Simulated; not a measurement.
# C2Li2Sb2, r2SCAN: a self-consistent calculation at fixed positions

Program: an electronic-structure code (development build), plane waves with its own PAW datasets. The cell is a known structure type with other elements put in, at an estimated volume. It was generated, and needn't be a real material.

## Input

Lengths are in Å, energies in eV and positions fractional. Keys for the starting density, mixing and convergence are left out.

```yaml
crystal:
  lattice:
    - [4.158899, 0.0, 0.0]
    - [-2.07945, 3.601713, 0.0]
    - [0.0, 0.0, 6.746948]
  atoms:
    - { symbol: C, position: [0.3333, 0.6667, 0.0] }
    - { symbol: C, position: [0.6666, 0.3333, 0.5] }
    - { symbol: Li, position: [0.0, 0.0, 0.159] }
    - { symbol: Li, position: [0.0, 0.0, 0.659] }
    - { symbol: Sb, position: [0.3333, 0.6667, 0.391] }
    - { symbol: Sb, position: [0.6666, 0.3333, 0.891] }
kpoints:
  mp_grid: { grid: [5, 5, 3], shift: [0.0, 0.0, 0.0] }
magnetization:
  spin_polarized: false
scf:
  occupations: { method: fermi_dirac, width: 0.0868 }
  lower_state_search: "off"
hamiltonian:
  pseudopotentials: { kind: paw }
  xc: r2scan
basis:
  ecutwfc: 500
```

## Result

- Free energy: -13905.5664 eV per cell, -2317.5944 eV per atom (its zero depends on the PAW datasets)
- Energy extrapolated to zero smearing: -13905.5492 eV per cell
- Valence electrons: 44
- k-points at the start of the run: 24
- Spin: not polarised

Electrons near each atom are the smooth valence density's integral over a sphere (radii in Å: C 1.06, Li 1.40, Sb 1.40). The spheres may overlap, only waves up to 11 Å⁻¹ are summed, and the values aren't ionic charges.

| Atom | Electrons |
|---|---|
| C 1 | 3.32 |
| C 2 | 3.32 |
| Li 3 | 2.66 |
| Li 4 | 2.66 |
| Sb 5 | 13.04 |
| Sb 6 | 13.04 |

Long-wave Fourier components of the smooth valence density, as its integral over the cell times exp(-iG·r), in electrons:

| h k l | d, Å | Re | Im |
|---|---|---|---|
| 0 1 0 | 3.602 | -8.91 | 0.00 |
| 1 0 0 | 3.602 | -8.91 | 0.00 |
| 1 -1 0 | 3.602 | -8.91 | 0.00 |
| 0 0 2 | 3.373 | 7.48 | 15.4 |
| 0 1 1 | 3.177 | 10.2 | -8.14 |
| 0 1 -1 | 3.177 | -10.2 | -8.14 |
| 1 0 1 | 3.177 | -10.2 | 8.13 |
| 1 0 -1 | 3.177 | 10.2 | 8.14 |
| 1 -1 1 | 3.177 | 10.2 | -8.13 |
| 1 -1 -1 | 3.177 | -10.2 | -8.14 |
| 0 1 2 | 2.462 | -4.51 | -10.2 |
| 0 1 -2 | 2.462 | -4.51 | 10.2 |
| 1 0 2 | 2.462 | -4.51 | -10.2 |
| 1 0 -2 | 2.462 | -4.52 | 10.2 |

This state isn't known to be the ground state.
